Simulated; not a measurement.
# Cu2Sb2O7Hg, r2SCAN: a self-consistent calculation at fixed positions

Program: an electronic-structure code (development build), plane waves with its own PAW datasets. The cell is a crystal's, with a point defect. It was generated, and needn't be a real material.

## Input

Lengths are in Å, energies in eV and positions fractional. Keys for the starting density, mixing and convergence are left out.

```yaml
crystal:
  lattice:
    - [3.884981, 4.5621, 0.017731]
    - [3.873832, -4.552539, 0.043766]
    - [1.797654, 0.016628, -5.002376]
  atoms:
    - { symbol: Cu, position: [0.314509, 0.695853, 0.503058] }
    - { symbol: Cu, position: [0.671962, 0.334708, 0.518309] }
    - { symbol: Sb, position: [0.204831, 0.199851, 0.104134] }
    - { symbol: Sb, position: [0.806149, 0.81023, 0.895358] }
    - { symbol: O, position: [0.004596, 0.017504, 0.991421] }
    - { symbol: O, position: [0.370184, 0.376038, 0.756416] }
    - { symbol: O, position: [0.560213, 0.602626, 0.215274] }
    - { symbol: O, position: [0.395498, 0.058684, 0.323772] }
    - { symbol: O, position: [0.931582, 0.604684, 0.694043] }
    - { symbol: O, position: [0.606335, 0.950308, 0.674862] }
    - { symbol: O, position: [0.062403, 0.368028, 0.320109] }
    - { symbol: Hg, position: [0.748771, 0.334565, 0.991405] }
kpoints:
  mp_grid: { grid: [3, 3, 4], shift: [0.0, 0.0, 0.5] }
magnetization:
  spin_polarized: false
scf:
  occupations: { method: fermi_dirac }
  lower_state_search: "off"
hamiltonian:
  pseudopotentials: { kind: paw }
  xc: r2scan
basis:
  ecutwfc: 500
```

## Result

- Free energy: -44056.0301 eV per cell, -3671.3358 eV per atom (its zero depends on the PAW datasets)
- Energy extrapolated to zero smearing: -44055.9705 eV per cell
- Valence electrons: 130
- k-points at the start of the run: 18
- Spin: not polarised

Electrons near each atom are the smooth valence density's integral over a sphere (radii in Å: Cu 1.40, Sb 1.40, O 0.95, Hg 1.40). The spheres may overlap, only waves up to 11 Å⁻¹ are summed, and the values aren't ionic charges.

| Atom | Electrons |
|---|---|
| Cu 1 | 18.18 |
| Cu 2 | 18.31 |
| Sb 3 | 14.27 |
| Sb 4 | 13.84 |
| O 5 | 6.00 |
| O 6 | 5.71 |
| O 7 | 5.61 |
| O 8 | 5.61 |
| O 9 | 5.73 |
| O 10 | 5.55 |
| O 11 | 5.67 |
| Hg 12 | 18.79 |

Long-wave Fourier components of the smooth valence density, as its integral over the cell times exp(-iG·r), in electrons:

| h k l | d, Å | Re | Im |
|---|---|---|---|
| 1 0 0 | 5.710 | -9.69 | 14.3 |
| 0 1 0 | 5.707 | -15.6 | -16.0 |
| 0 0 1 | 5.016 | -1.17 | 3.78 |
| 1 -1 0 | 4.557 | -6.39 | -8.78 |
| 1 0 1 | 4.379 | 4.62 | 17.2 |
| 0 1 1 | 4.357 | 0.97 | -15.4 |
| 1 1 0 | 3.661 | 16.4 | -8.47 |
| 1 1 1 | 3.573 | -39.3 | -5.12 |
| 1 -1 1 | 3.383 | 35.4 | -6.11 |
| 0 1 -1 | 3.367 | 24.8 | -11.7 |
| 1 -1 -1 | 3.364 | 28.8 | -2.32 |
| 1 0 -1 | 3.358 | 37.7 | 13.4 |
| 2 0 0 | 2.855 | -28.1 | 0.50 |
| 0 2 0 | 2.854 | -23.9 | 13.7 |

This state isn't known to be the ground state.
